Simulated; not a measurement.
# F6Na2Ni2, PBE: a self-consistent calculation at fixed positions

Program: an electronic-structure code (development build), plane waves with its own PAW datasets. The cell is strained, with displaced atoms. It was generated, and needn't be a real material.

## Input

Lengths are in Å, energies in eV and positions fractional. Keys for the starting density, mixing and convergence are left out.

```yaml
crystal:
  lattice:
    - [2.995614, 0.006036, -0.000904]
    - [1.487775, -5.05495, -0.008562]
    - [0.002211, -0.011936, -7.484995]
  atoms:
    - { symbol: F, position: [0.949157, 0.154622, 0.737682] }
    - { symbol: F, position: [0.05202, 0.843347, 0.256535] }
    - { symbol: F, position: [0.639252, 0.73629, 0.931109] }
    - { symbol: F, position: [0.398396, 0.239034, 0.453646] }
    - { symbol: F, position: [0.358862, 0.261582, 0.041271] }
    - { symbol: F, position: [0.634769, 0.754901, 0.56092] }
    - { symbol: Na, position: [0.251808, 0.482794, 0.755713] }
    - { symbol: Na, position: [0.763912, 0.5104, 0.254399] }
    - { symbol: Ni, position: [0.011849, 0.001816, 0.00369] }
    - { symbol: Ni, position: [0.998369, 0.001131, 0.504008] }
kpoints:
  mp_grid: { grid: [6, 4, 3], shift: [0.0, 0.5, 0.5] }
magnetization:
  spin_polarized: false
scf:
  occupations: { method: fermi_dirac }
  lower_state_search: "off"
hamiltonian:
  pseudopotentials: { kind: paw }
  xc: pbe
basis:
  ecutwfc: 420
```

## Result

- Free energy: -19504.9475 eV per cell, -1950.4947 eV per atom (its zero depends on the PAW datasets)
- Energy extrapolated to zero smearing: -19504.7618 eV per cell
- Valence electrons: 96
- k-points at the start of the run: 36
- Spin: not polarised

Electrons near each atom are the smooth valence density's integral over a sphere (radii in Å: F 0.96, Na 1.40, Ni 1.38). The spheres may overlap, only waves up to 11 Å⁻¹ are summed, and the values aren't ionic charges.

| Atom | Electrons |
|---|---|
| F 1 | 6.72 |
| F 2 | 6.71 |
| F 3 | 6.69 |
| F 4 | 6.72 |
| F 5 | 6.71 |
| F 6 | 6.71 |
| Na 7 | 8.40 |
| Na 8 | 8.33 |
| Ni 9 | 17.52 |
| Ni 10 | 18.00 |

Long-wave Fourier components of the smooth valence density, as the integral over the cell of the density times exp(-iG·r), in electrons:

| h k l | d, Å | Re | Im |
|---|---|---|---|
| 0 0 1 | 7.485 | -0.78 | 1.74 |
| 0 1 0 | 5.058 | 23.2 | -0.54 |
| 0 1 1 | 4.197 | 1.36 | -0.18 |
| 0 1 -1 | 4.185 | -5.30 | -0.05 |
| 0 0 2 | 3.743 | 21.4 | -0.18 |
| 0 1 2 | 3.013 | 32.7 | -4.32 |
| 0 1 -2 | 3.004 | 34.9 | 0.58 |
| 1 0 0 | 2.875 | 22.3 | -0.12 |
| 1 1 0 | 2.869 | 17.9 | -0.47 |
| 1 0 -1 | 2.684 | -4.01 | -1.21 |
| 1 0 1 | 2.684 | 4.76 | -3.69 |
| 1 1 1 | 2.680 | -2.17 | -1.90 |
| 1 1 -1 | 2.678 | 1.05 | -0.49 |
| 0 2 0 | 2.529 | 13.6 | -0.51 |

This state isn't known to be the ground state. Spin polarisation was switched off, and a magnetic state may lie much lower.
